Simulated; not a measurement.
# Ru4Ge4Lu4, r2SCAN: a self-consistent calculation at fixed positions

Program: an electronic-structure code (development build), plane waves with its own PAW datasets. The cell is a slab in vacuum. It was generated, and needn't be a real material.

## Input

Lengths are in Å, energies in eV and positions fractional. Keys for the starting density, mixing and convergence are left out.

```yaml
crystal:
  lattice:
    - [6.992321, 0.0, 0.0]
    - [0.133171, 4.351976, 0.0]
    - [0.0, 0.0, 23.36673324]
  atoms:
    - { symbol: Ru, position: [0.13399, 0.25627, 0.60762902] }
    - { symbol: Ru, position: [0.336059, 0.746999, 0.43744694] }
    - { symbol: Ru, position: [0.638264, 0.269808, 0.41306559] }
    - { symbol: Ru, position: [0.844844, 0.672488, 0.56830006] }
    - { symbol: Ge, position: [0.783938, 0.233329, 0.62786647] }
    - { symbol: Ge, position: [0.680277, 0.814347, 0.46673186] }
    - { symbol: Ge, position: [0.324829, 0.279206, 0.38232996] }
    - { symbol: Ge, position: [0.22307, 0.729304, 0.55017492] }
    - { symbol: Lu, position: [0.490431, 0.296523, 0.52239276] }
    - { symbol: Lu, position: [0.034722, 0.7397, 0.36376501] }
    - { symbol: Lu, position: [0.97449, 0.24192, 0.49217615] }
    - { symbol: Lu, position: [0.492706, 0.747858, 0.63623499] }
kpoints:
  mp_grid: { grid: [3, 4, 1], shift: [0.5, 0.5, 0.0] }
magnetization:
  spin_polarized: false
scf:
  occupations: { method: fermi_dirac }
  lower_state_search: "off"
hamiltonian:
  pseudopotentials: { kind: paw }
  xc: r2scan
efield:
  axis: 3
  dipole_correction: true
basis:
  ecutwfc: 500
```

## Result

- Free energy: -99749.5581 eV per cell, -8312.4632 eV per atom (its zero depends on the PAW datasets)
- Energy extrapolated to zero smearing: -99749.4171 eV per cell
- Valence electrons: 220
- k-points at the start of the run: 6
- Spin: not polarised

Electrons near each atom are the smooth valence density's integral over a sphere (radii in Å: Ru 1.40, Ge 1.40, Lu 1.40). The spheres may overlap, only waves up to 11 Å⁻¹ are summed, and the values aren't ionic charges.

| Atom | Electrons |
|---|---|
| Ru 1 | 15.01 |
| Ru 2 | 15.20 |
| Ru 3 | 15.23 |
| Ru 4 | 15.17 |
| Ge 5 | 13.09 |
| Ge 6 | 13.31 |
| Ge 7 | 13.24 |
| Ge 8 | 13.22 |
| Lu 9 | 22.97 |
| Lu 10 | 22.73 |
| Lu 11 | 22.87 |
| Lu 12 | 22.78 |

Long-wave Fourier components of the smooth valence density, as its integral over the cell times exp(-iG·r), in electrons:

| h k l | d, Å | Re | Im |
|---|---|---|---|
| 0 0 1 | 23.367 | -184 | 6.54 |
| 0 0 2 | 11.683 | 96.3 | -9.02 |
| 0 0 3 | 7.789 | -8.15 | 6.40 |
| 1 0 0 | 6.989 | -6.26 | -3.80 |
| 1 0 1 | 6.696 | -4.21 | -11.6 |
| 1 0 -1 | 6.696 | 16.3 | 14.7 |
| 1 0 2 | 5.998 | 6.87 | 15.5 |
| 1 0 -2 | 5.998 | -17.5 | -8.03 |
| 0 0 4 | 5.842 | -37.4 | -1.30 |
| 1 0 3 | 5.202 | 0.16 | -3.24 |
| 1 0 -3 | 5.202 | 7.07 | -14.8 |
| 0 0 5 | 4.673 | 29.7 | -2.09 |
| 1 0 4 | 4.482 | -11.6 | -14.7 |
| 1 0 -4 | 4.482 | 9.78 | 37.4 |

This state isn't known to be the ground state.
